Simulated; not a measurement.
# Nb2P2S2, PBE with spin-orbit coupling: a self-consistent calculation at fixed positions

Program: an electronic-structure code (development build), plane waves with its own PAW datasets. The cell is a known structure type with other elements put in, then strained and with its atoms displaced. It was generated, and needn't be a real material.

## Input

Lengths are in Å, energies in eV and positions fractional. Keys for the starting density, mixing and convergence are left out.

```yaml
crystal:
  lattice:
    - [-0.041991, -0.054992, 4.611912]
    - [3.31217, 0.034115, -0.030154]
    - [1.737831, 6.100417, -2.391356]
  atoms:
    - { symbol: Nb, position: [0.574802, 0.959891, 0.235669], spin: 1, spin_axis: [0.25636, 0.89991, -0.35276] }
    - { symbol: Nb, position: [0.410035, 0.080232, 0.802785], spin: 1, spin_axis: [0.25636, 0.89991, -0.35276] }
    - { symbol: P, position: [0.220717, 0.502886, 0.997955] }
    - { symbol: P, position: [0.746585, 0.515441, 0.970613] }
    - { symbol: S, position: [0.195034, 0.778184, 0.435396] }
    - { symbol: S, position: [0.761233, 0.208091, 0.576129] }
kpoints:
  mp_grid: { grid: [4, 6, 3], shift: [0.5, 0.0, 0.0] }
magnetization:
  noncollinear: true
  spin_orbit: true
scf:
  occupations: { method: fermi_dirac }
hamiltonian:
  pseudopotentials: { kind: paw_fr }
  xc: pbe
basis:
  ecutwfc: 420
```

## Result

- Free energy: -12424.3653 eV per cell, -2070.7275 eV per atom (its zero depends on the PAW datasets)
- Energy extrapolated to zero smearing: -12424.3191 eV per cell
- Valence electrons: 48
- k-points at the start of the run: 72
- Spin: spinor wavefunctions, with every site's spin moment under 0.01 μB

Electrons near each atom are the smooth valence density's integral over a sphere (radii in Å: Nb 1.40, P 1.39, S 1.32). The spheres may overlap, only waves up to 11 Å⁻¹ are summed, and the values aren't ionic charges.

| Atom | Electrons |
|---|---|
| Nb 1 | 11.67 |
| Nb 2 | 12.00 |
| P 3 | 5.41 |
| P 4 | 5.45 |
| S 5 | 5.34 |
| S 6 | 5.38 |

Long-wave Fourier components of the smooth valence density, as its integral over the cell times exp(-iG·r), in electrons:

| h k l | d, Å | Re | Im |
|---|---|---|---|
| 0 0 1 | 6.054 | 3.39 | 0.55 |
| 1 0 -1 | 4.342 | -9.38 | -1.71 |
| 1 0 0 | 4.276 | -13.9 | -0.51 |
| 0 1 1 | 3.210 | 5.06 | -2.12 |
| 0 1 0 | 3.178 | 10.6 | -1.47 |
| 1 0 -2 | 3.072 | 5.34 | 1.59 |
| 0 0 2 | 3.027 | -5.15 | 3.51 |
| 1 0 1 | 3.002 | 0.61 | -0.69 |
| 1 -1 -1 | 2.712 | -6.40 | -2.58 |
| 1 1 0 | 2.667 | -7.89 | 1.68 |
| 0 1 2 | 2.585 | -12.1 | 2.60 |
| 0 1 -1 | 2.535 | -6.12 | 0.11 |
| 1 -1 -2 | 2.504 | -1.10 | 0.61 |
| 1 -1 0 | 2.448 | -9.60 | -1.45 |

This state isn't known to be the ground state.
